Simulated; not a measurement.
# NiF3Cs, PBE: a self-consistent calculation at fixed positions

Program: an electronic-structure code (development build), plane waves with its own PAW datasets. The cell is a known structure type with other elements put in, at an estimated volume. It was generated, and needn't be a real material.

## Input

Lengths are in Å, energies in eV and positions fractional. Keys for the starting density, mixing and convergence are left out.

```yaml
crystal:
  lattice:
    - [4.00745978, 0.0, 0.0]
    - [0.0, 4.00745978, 0.0]
    - [0.0, 0.0, 4.00745978]
  atoms:
    - { symbol: Ni, position: [0.0, 0.0, 0.0], spin: 2.0 }
    - { symbol: F, position: [0.5, 0.0, 0.0] }
    - { symbol: F, position: [0.0, 0.5, 0.0] }
    - { symbol: F, position: [0.0, 0.0, 0.5] }
    - { symbol: Cs, position: [0.5, 0.5, 0.5] }
kpoints:
  mp_grid: { grid: [5, 5, 5], shift: [0.5, 0.5, 0.5] }
magnetization:
  spin_polarized: true
scf:
  occupations: { method: fermi_dirac, width: 0.0896 }
hamiltonian:
  pseudopotentials: { kind: paw }
  xc: pbe
basis:
  ecutwfc: 420
```

## Result

- Free energy: -13936.9744 eV per cell, -2787.3949 eV per atom (its zero depends on the PAW datasets)
- Energy extrapolated to zero smearing: -13936.9728 eV per cell
- Valence electrons: 48
- k-points at the start of the run: 10
- Spin: collinear
- Total spin moment of the cell: about 2.0 μB

Electrons near each atom are the smooth valence density's integral over a sphere (radii in Å: Ni 1.38, F 0.96, Cs 1.40). The spheres may overlap, only waves up to 11 Å⁻¹ are summed, and the values aren't ionic charges. The spin moments are the program's own, from other spheres that don't overlap.

| Atom | Electrons | Spin moment, μB |
|---|---|---|
| Ni 1 | 17.65 | 1.68 |
| F 2 | 6.76 | 0.08 |
| F 3 | 6.76 | 0.08 |
| F 4 | 6.76 | 0.08 |
| Cs 5 | 6.76 | 0.00 |

Long-wave Fourier components of the smooth valence density, as the integral over the cell of the density times exp(-iG·r), in electrons:

| h k l | d, Å | Re | Im |
|---|---|---|---|
| 0 0 1 | 4.008 | 16.3 | 0.00 |
| 0 1 0 | 4.008 | 16.3 | 0.00 |
| 1 0 0 | 4.008 | 16.3 | 0.00 |
| 0 1 1 | 2.834 | 10.4 | 0.00 |
| 0 1 -1 | 2.834 | 10.4 | 0.00 |
| 1 0 1 | 2.834 | 10.4 | 0.00 |
| 1 0 -1 | 2.834 | 10.4 | 0.00 |
| 1 1 0 | 2.834 | 10.4 | 0.00 |
| 1 -1 0 | 2.834 | 10.4 | 0.00 |
| 1 1 1 | 2.314 | -3.56 | 0.00 |
| 1 1 -1 | 2.314 | -3.56 | 0.00 |
| 1 -1 1 | 2.314 | -3.56 | 0.00 |
| 1 -1 -1 | 2.314 | -3.56 | 0.00 |
| 0 0 2 | 2.004 | 23.1 | 0.00 |

This state isn't known to be the ground state.
